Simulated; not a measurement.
# PrTl3, r2SCAN: a self-consistent calculation at fixed positions

Program: an electronic-structure code (development build), plane waves with its own PAW datasets. The cell is a known structure type with other elements put in, at an estimated volume. It was generated, and needn't be a real material.

## Input

Lengths are in Å, energies in eV and positions fractional. Keys for the starting density, mixing and convergence are left out.

```yaml
crystal:
  lattice:
    - [4.928344, 0.0, 0.0]
    - [0.0, 4.928344, 0.0]
    - [0.0, 0.0, 4.928344]
  atoms:
    - { symbol: Pr, position: [0.0, 0.0, 0.0] }
    - { symbol: Tl, position: [0.0, 0.5, 0.5] }
    - { symbol: Tl, position: [0.5, 0.0, 0.5] }
    - { symbol: Tl, position: [0.5, 0.5, 0.0] }
kpoints:
  mp_grid: { grid: [4, 4, 4], shift: [0.5, 0.5, 0.5] }
magnetization:
  spin_polarized: false
scf:
  occupations: { method: fermi_dirac, width: 0.0538 }
  lower_state_search: standard
hamiltonian:
  pseudopotentials: { kind: paw }
  xc: r2scan
basis:
  ecutwfc: 500
```

## Result

- Free energy: -41324.2558 eV per cell, -10331.0639 eV per atom (its zero depends on the PAW datasets)
- Energy extrapolated to zero smearing: -41324.1838 eV per cell
- Valence electrons: 52
- k-points at the start of the run: 4
- Spin: not polarised

Electrons near each atom are the smooth valence density's integral over a sphere (radii in Å: Pr 1.40, Tl 1.40). The spheres may overlap, only waves up to 11 Å⁻¹ are summed, and the values aren't ionic charges.

| Atom | Electrons |
|---|---|
| Pr 1 | 10.33 |
| Tl 2 | 11.29 |
| Tl 3 | 11.29 |
| Tl 4 | 11.29 |

Long-wave Fourier components of the smooth valence density, as its integral over the cell times exp(-iG·r), in electrons:

| h k l | d, Å | Re | Im |
|---|---|---|---|
| 0 0 1 | 4.928 | -0.95 | 0.00 |
| 0 1 0 | 4.928 | -0.95 | 0.00 |
| 1 0 0 | 4.928 | -0.95 | 0.00 |
| 0 1 1 | 3.485 | -1.40 | 0.00 |
| 0 1 -1 | 3.485 | -1.40 | 0.00 |
| 1 0 1 | 3.485 | -1.40 | 0.00 |
| 1 0 -1 | 3.485 | -1.40 | 0.00 |
| 1 1 0 | 3.485 | -1.40 | 0.00 |
| 1 -1 0 | 3.485 | -1.40 | 0.00 |
| 1 1 1 | 2.845 | 24.6 | 0.00 |
| 1 1 -1 | 2.845 | 24.6 | 0.00 |
| 1 -1 1 | 2.845 | 24.6 | 0.00 |
| 1 -1 -1 | 2.845 | 24.6 | 0.00 |
| 0 0 2 | 2.464 | 20.2 | 0.00 |

This state isn't known to be the ground state.
